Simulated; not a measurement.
# Sr2MnO2Br2, r2SCAN: a self-consistent calculation at fixed positions

Program: an electronic-structure code (development build), plane waves with its own PAW datasets. The cell is a known structure type with other elements put in, at an estimated volume. It was generated, and needn't be a real material.

## Input

Lengths are in Å, energies in eV and positions fractional. Keys for the starting density, mixing and convergence are left out.

```yaml
crystal:
  lattice:
    - [0.0, 4.0860617, 0.0]
    - [4.0860617, 0.0, 0.0]
    - [2.04303135, 2.04303135, -8.02718429]
  atoms:
    - { symbol: Sr, position: [0.3922, 0.3922, 0.2156] }
    - { symbol: Sr, position: [0.6078, 0.6078, 0.7844] }
    - { symbol: Mn, position: [0.0, 0.0, 0.0] }
    - { symbol: O, position: [0.5, 0.0, 0.0] }
    - { symbol: O, position: [0.0, 0.5, 0.0] }
    - { symbol: Br, position: [0.1832, 0.1832, 0.6336] }
    - { symbol: Br, position: [0.8168, 0.8168, 0.3664] }
kpoints:
  mp_grid: { grid: [5, 5, 3], shift: [0.5, 0.5, 0.0] }
magnetization:
  spin_polarized: true
scf:
  occupations: { method: fermi_dirac }
hamiltonian:
  pseudopotentials: { kind: paw }
  xc: r2scan
basis:
  ecutwfc: 500
```

## Result

- Free energy: -17748.8764 eV per cell, -2535.5538 eV per atom (its zero depends on the PAW datasets)
- Energy extrapolated to zero smearing: -17748.8629 eV per cell
- Valence electrons: 61
- k-points at the start of the run: 24
- Spin: collinear
- Total spin moment of the cell: about 4.9 μB

Electrons near each atom are the smooth valence density's integral over a sphere (radii in Å: Sr 1.40, Mn 1.40, O 0.95, Br 1.40). The spheres may overlap, only waves up to 11 Å⁻¹ are summed, and the values aren't ionic charges. The spin moments are the program's own, from other spheres that don't overlap.

| Atom | Electrons | Spin moment, μB |
|---|---|---|
| Sr 1 | 8.04 | 0.00 |
| Sr 2 | 8.04 | 0.00 |
| Mn 3 | 14.51 | 3.93 |
| O 4 | 5.72 | 0.11 |
| O 5 | 5.72 | 0.11 |
| Br 6 | 6.20 | 0.03 |
| Br 7 | 6.20 | 0.03 |

Long-wave Fourier components of the smooth valence density, as its integral over the cell times exp(-iG·r), in electrons:

| h k l | d, Å | Re | Im |
|---|---|---|---|
| 0 0 1 | 8.027 | 21.2 | 0.00 |
| 0 0 2 | 4.014 | 10.4 | 0.00 |
| 0 1 0 | 3.960 | 5.81 | 0.00 |
| 0 1 1 | 3.960 | 5.81 | 0.00 |
| 1 0 0 | 3.960 | 5.81 | 0.00 |
| 1 0 1 | 3.960 | 5.81 | 0.00 |
| 0 1 -1 | 3.248 | 8.94 | 0.00 |
| 1 0 -1 | 3.248 | 8.94 | 0.00 |
| 0 1 2 | 3.248 | 8.94 | 0.00 |
| 1 0 2 | 3.248 | 8.94 | 0.00 |
| 1 1 1 | 2.889 | 15.4 | 0.00 |
| 1 -1 0 | 2.889 | 15.4 | 0.00 |
| 1 1 0 | 2.719 | -0.21 | 0.00 |
| 1 1 2 | 2.719 | -0.21 | 0.00 |

This state isn't known to be the ground state.
